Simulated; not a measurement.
# ScV2O8K3, RPBE +U: a self-consistent calculation at fixed positions

Program: an electronic-structure code (development build), plane waves with its own PAW datasets. The cell is strained, with displaced atoms. It was generated, and needn't be a real material.

## Input

Lengths are in Å, energies in eV and positions fractional. Keys for the starting density, mixing and convergence are left out.

```yaml
crystal:
  lattice:
    - [5.85564378, -0.00953337, 0.01248672]
    - [-2.93607804, 5.0675854, -0.01428045]
    - [0.016193, -0.01203502, 7.54234534]
  atoms:
    - { symbol: Sc, position: [0.00870158, 0.98804395, 0.5048911] }
    - { symbol: V, position: [0.63806767, 0.32396827, 0.75702872], spin: 2.0 }
    - { symbol: V, position: [0.32220772, 0.64061505, 0.25435888], spin: 2.0 }
    - { symbol: O, position: [0.67472813, 0.34550723, 0.95672694] }
    - { symbol: O, position: [0.32123586, 0.6558696, 0.02517383] }
    - { symbol: O, position: [0.32611629, 0.18351796, 0.67430408] }
    - { symbol: O, position: [0.84048697, 0.19391766, 0.67793609] }
    - { symbol: O, position: [0.84722625, 0.67465046, 0.66360209] }
    - { symbol: O, position: [0.17855345, 0.3449199, 0.33030518] }
    - { symbol: O, position: [0.14772146, 0.8107564, 0.32690256] }
    - { symbol: O, position: [0.64285925, 0.84341886, 0.32818291] }
    - { symbol: K, position: [0.65278544, 0.32724629, 0.30229734] }
    - { symbol: K, position: [0.33861067, 0.66618528, 0.67597599] }
    - { symbol: K, position: [0.00496778, 0.99313082, 0.00918062] }
kpoints:
  mp_grid: { grid: [4, 4, 3], shift: [0.5, 0.5, 0.0] }
magnetization:
  spin_polarized: true
scf:
  occupations: { method: fermi_dirac, width: 0.0408 }
hamiltonian:
  pseudopotentials: { kind: paw }
  xc: rpbe
  hubbard:
    projectors: all-electron-ortho-atomic
    sites:
      - { species: V, l: d, u_eff: 1.65 }
      - { species: O, l: p, u_eff: 2.73 }
basis:
  ecutwfc: 420
```

## Result

- Free energy: -17155.2981 eV per cell, -1225.3784 eV per atom (its zero depends on the PAW datasets)
- Energy extrapolated to zero smearing: -17155.2981 eV per cell
- Valence electrons: 112
- k-points at the start of the run: 24
- Spin: collinear, with every site's spin moment under 0.01 μB

Electrons near each atom are the smooth valence density's integral over a sphere (radii in Å: Sc 1.40, V 1.40, O 0.95, K 1.40). The spheres may overlap, only waves up to 11 Å⁻¹ are summed, and the values aren't ionic charges.

| Atom | Electrons |
|---|---|
| Sc 1 | 9.78 |
| V 2 | 14.88 |
| V 3 | 14.74 |
| O 4 | 5.92 |
| O 5 | 5.67 |
| O 6 | 5.82 |
| O 7 | 5.69 |
| O 8 | 5.71 |
| O 9 | 5.88 |
| O 10 | 5.74 |
| O 11 | 5.75 |
| K 12 | 7.86 |
| K 13 | 7.87 |
| K 14 | 7.80 |

Long-wave Fourier components of the smooth valence density, as its integral over the cell times exp(-iG·r), in electrons:

| h k l | d, Å | Re | Im |
|---|---|---|---|
| 0 0 1 | 7.542 | -12.8 | 0.12 |
| 1 -1 0 | 5.076 | -0.82 | -1.28 |
| 0 1 0 | 5.063 | -5.30 | -0.41 |
| 1 0 0 | 5.062 | -2.62 | -3.20 |
| 1 -1 1 | 4.222 | 11.4 | 0.17 |
| 0 1 -1 | 4.210 | -23.3 | -2.73 |
| 1 0 1 | 4.207 | -22.5 | 0.72 |
| 1 -1 -1 | 4.201 | -24.1 | -1.55 |
| 1 0 -1 | 4.199 | 10.2 | 2.36 |
| 0 1 1 | 4.197 | 10.9 | -0.71 |
| 0 0 2 | 3.771 | -21.5 | 0.10 |
| 1 -1 2 | 3.035 | 17.9 | -2.73 |
| 0 1 -2 | 3.029 | 13.6 | 4.78 |
| 1 0 2 | 3.027 | 14.8 | -2.71 |

This state isn't known to be the ground state.
